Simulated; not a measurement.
# TbSiPd3, PBE: a self-consistent calculation at fixed positions

Program: an electronic-structure code (development build), plane waves with its own PAW datasets. The cell is a known structure type with other elements put in, then strained and with its atoms displaced. It was generated, and needn't be a real material.

## Input

Lengths are in Å, energies in eV and positions fractional. Keys for the starting density, mixing and convergence are left out.

```yaml
crystal:
  lattice:
    - [4.177653, -0.070879, 0.012361]
    - [-0.070879, 4.24632, -0.012461]
    - [0.012361, -0.012461, 4.20917]
  atoms:
    - { symbol: Tb, position: [0.986479, 0.99149, 0.97665] }
    - { symbol: Si, position: [0.500051, 0.531309, 0.521044] }
    - { symbol: Pd, position: [0.993844, 0.562289, 0.51522] }
    - { symbol: Pd, position: [0.504854, 0.974256, 0.474116] }
    - { symbol: Pd, position: [0.539363, 0.464949, 0.010488] }
kpoints:
  mp_grid: { grid: [4, 4, 4], shift: [0.0, 0.0, 0.0] }
magnetization:
  spin_polarized: false
scf:
  occupations: { method: fermi_dirac }
  lower_state_search: "off"
hamiltonian:
  pseudopotentials: { kind: paw }
  xc: pbe
basis:
  ecutwfc: 420
```

## Result

- Free energy: -31491.8008 eV per cell, -6298.3602 eV per atom (its zero depends on the PAW datasets)
- Energy extrapolated to zero smearing: -31491.3482 eV per cell
- Valence electrons: 77
- k-points at the start of the run: 36
- Spin: not polarised

Electrons near each atom are the smooth valence density's integral over a sphere (radii in Å: Tb 1.40, Si 1.40, Pd 1.40). The spheres may overlap, only waves up to 11 Å⁻¹ are summed, and the values aren't ionic charges.

| Atom | Electrons |
|---|---|
| Tb 1 | 17.05 |
| Si 2 | 6.58 |
| Pd 3 | 17.99 |
| Pd 4 | 17.98 |
| Pd 5 | 17.89 |

Long-wave Fourier components of the smooth valence density, as its integral over the cell times exp(-iG·r), in electrons:

| h k l | d, Å | Re | Im |
|---|---|---|---|
| 0 1 0 | 4.245 | -0.80 | 5.89 |
| 0 0 1 | 4.209 | -1.96 | 0.52 |
| 1 0 0 | 4.176 | -1.65 | 5.69 |
| 1 -1 0 | 3.028 | 1.13 | -7.31 |
| 0 1 -1 | 2.997 | 1.01 | -7.89 |
| 0 1 1 | 2.980 | 0.17 | -9.05 |
| 1 0 1 | 2.973 | 1.23 | 8.26 |
| 1 0 -1 | 2.956 | 1.12 | -2.23 |
| 1 1 0 | 2.928 | 1.70 | 3.46 |
| 1 -1 1 | 2.468 | 36.3 | -0.38 |
| 1 -1 -1 | 2.449 | 35.3 | -3.62 |
| 1 1 1 | 2.404 | 35.6 | 0.70 |
| 1 1 -1 | 2.404 | 37.0 | -2.29 |
| 0 2 0 | 2.122 | 29.0 | 1.14 |

This state isn't known to be the ground state.
